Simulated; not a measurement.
# Mn2P2Nb2, PBE: a self-consistent calculation at fixed positions

Program: an electronic-structure code (development build), plane waves with its own PAW datasets. The cell is a known structure type with other elements put in, then strained and with its atoms displaced. It was generated, and needn't be a real material.

## Input

Lengths are in Å, energies in eV and positions fractional. Keys for the starting density, mixing and convergence are left out.

```yaml
crystal:
  lattice:
    - [4.231179, -0.02317, 0.012966]
    - [-0.02317, 4.238016, 7.9e-05]
    - [0.018688, 0.000113, 6.058644]
  atoms:
    - { symbol: Mn, position: [0.019102, 0.993577, 0.017535] }
    - { symbol: Mn, position: [0.50414, 0.521369, 0.000732] }
    - { symbol: P, position: [0.992051, 0.490492, 0.777724] }
    - { symbol: P, position: [0.477678, 0.997012, 0.25118] }
    - { symbol: Nb, position: [0.006409, 0.030204, 0.510746] }
    - { symbol: Nb, position: [0.484662, 0.501356, 0.48665] }
kpoints:
  mp_grid: { grid: [4, 4, 3], shift: [0.5, 0.5, 0.5] }
magnetization:
  spin_polarized: false
scf:
  occupations: { method: fermi_dirac }
  lower_state_search: "off"
hamiltonian:
  pseudopotentials: { kind: paw }
  xc: pbe
basis:
  ecutwfc: 420
```

## Result

- Free energy: -18412.6988 eV per cell, -3068.7831 eV per atom (its zero depends on the PAW datasets)
- Energy extrapolated to zero smearing: -18412.4795 eV per cell
- Valence electrons: 66
- k-points at the start of the run: 24
- Spin: not polarised

Electrons near each atom are the smooth valence density's integral over a sphere (radii in Å: Mn 1.40, P 1.39, Nb 1.40). The spheres may overlap, only waves up to 11 Å⁻¹ are summed, and the values aren't ionic charges.

| Atom | Electrons |
|---|---|
| Mn 1 | 14.30 |
| Mn 2 | 14.30 |
| P 3 | 4.75 |
| P 4 | 4.89 |
| Nb 5 | 11.35 |
| Nb 6 | 11.34 |

Long-wave Fourier components of the smooth valence density, as its integral over the cell times exp(-iG·r), in electrons:

| h k l | d, Å | Re | Im |
|---|---|---|---|
| 0 0 1 | 6.059 | 6.01 | -1.81 |
| 0 1 0 | 4.238 | -0.05 | 0.35 |
| 1 0 0 | 4.231 | -0.03 | -2.72 |
| 1 0 1 | 3.479 | -0.41 | 4.65 |
| 0 1 1 | 3.473 | 0.10 | -1.18 |
| 0 1 -1 | 3.473 | -0.63 | 8.00 |
| 1 0 -1 | 3.459 | 0.88 | -4.47 |
| 0 0 2 | 3.029 | 30.6 | -1.46 |
| 1 -1 0 | 3.011 | 30.5 | 0.98 |
| 1 1 0 | 2.978 | 30.2 | -3.96 |
| 1 -1 1 | 2.701 | 6.76 | -3.21 |
| 1 -1 -1 | 2.692 | 7.53 | -0.80 |
| 1 1 1 | 2.677 | 7.23 | -2.71 |
| 1 1 -1 | 2.668 | 7.34 | -0.29 |

This state isn't known to be the ground state.
